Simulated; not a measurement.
# In2Ni2O5, PBE +U: a self-consistent calculation at fixed positions

Program: an electronic-structure code (development build), plane waves with its own PAW datasets. The cell is a crystal's, with a point defect. It was generated, and needn't be a real material.

## Input

Lengths are in Å, energies in eV and positions fractional. Keys for the starting density, mixing and convergence are left out.

```yaml
crystal:
  lattice:
    - [3.338199, -0.044324, -0.005752]
    - [-1.707485, 2.897999, 0.010838]
    - [-0.021048, 0.033643, 11.993189]
  atoms:
    - { symbol: In, position: [0.954826, 0.977883, 0.00143], spin: 0.0 }
    - { symbol: In, position: [0.033178, 0.041155, 0.495076], spin: 0.0 }
    - { symbol: Ni, position: [0.67089, 0.30922, 0.262308], spin: 2.0 }
    - { symbol: Ni, position: [0.319899, 0.644485, 0.750387], spin: 2.0 }
    - { symbol: O, position: [0.710853, 0.355697, 0.082976], spin: 0.0 }
    - { symbol: O, position: [0.657187, 0.337144, 0.420807], spin: 0.0 }
    - { symbol: O, position: [0.349398, 0.715671, 0.918994], spin: 0.0 }
    - { symbol: O, position: [0.02338, 0.030171, 0.2624], spin: 0.0 }
    - { symbol: O, position: [0.9801, 0.005452, 0.758909], spin: 0.0 }
kpoints:
  mp_grid: { grid: [6, 6, 2], shift: [0.0, 0.5, 0.0] }
magnetization:
  spin_polarized: true
scf:
  occupations: { method: fermi_dirac }
hamiltonian:
  pseudopotentials: { kind: paw }
  xc: pbe
  hubbard:
    projectors: all-electron-ortho-atomic
    sites: [{ species: Ni, l: d, u: 2.12, j: 0.7 }]
basis:
  ecutwfc: 420
```

## Result

- Free energy: -25705.5609 eV per cell, -2856.1734 eV per atom (its zero depends on the PAW datasets)
- Energy extrapolated to zero smearing: -25705.4993 eV per cell
- Valence electrons: 92
- k-points at the start of the run: 36
- Spin: collinear
- Total spin moment of the cell: about 2.4 μB

Electrons near each atom are the smooth valence density's integral over a sphere (radii in Å: In 1.40, Ni 1.38, O 0.95). The spheres may overlap, only waves up to 11 Å⁻¹ are summed, and the values aren't ionic charges. The spin moments are the program's own, from other spheres that don't overlap.

| Atom | Electrons | Spin moment, μB |
|---|---|---|
| In 1 | 11.84 | 0.00 |
| In 2 | 11.60 | 0.00 |
| Ni 3 | 18.15 | 0.29 |
| Ni 4 | 17.83 | 1.47 |
| O 5 | 5.67 | 0.01 |
| O 6 | 5.74 | 0.01 |
| O 7 | 5.70 | 0.14 |
| O 8 | 5.63 | 0.02 |
| O 9 | 5.64 | 0.23 |

Long-wave Fourier components of the smooth valence density, as its integral over the cell times exp(-iG·r), in electrons:

| h k l | d, Å | Re | Im |
|---|---|---|---|
| 0 0 1 | 11.993 | 3.72 | -3.32 |
| 0 0 2 | 5.997 | -13.1 | 9.19 |
| 0 0 3 | 3.998 | 3.58 | -6.57 |
| 0 0 4 | 2.998 | 43.6 | -1.75 |
| 1 -1 0 | 2.920 | 1.29 | -0.17 |
| 0 1 0 | 2.875 | 4.06 | -6.59 |
| 1 0 0 | 2.854 | 4.72 | 4.40 |
| 1 -1 -1 | 2.841 | 24.6 | 1.78 |
| 1 -1 1 | 2.834 | -30.0 | 7.79 |
| 0 1 1 | 2.799 | -29.2 | 6.21 |
| 0 1 -1 | 2.792 | 27.7 | 9.25 |
| 1 0 -1 | 2.776 | -28.1 | -0.82 |
| 1 0 1 | 2.776 | 26.5 | 0.79 |
| 1 -1 -2 | 2.631 | 16.3 | -1.71 |

This state isn't known to be the ground state.
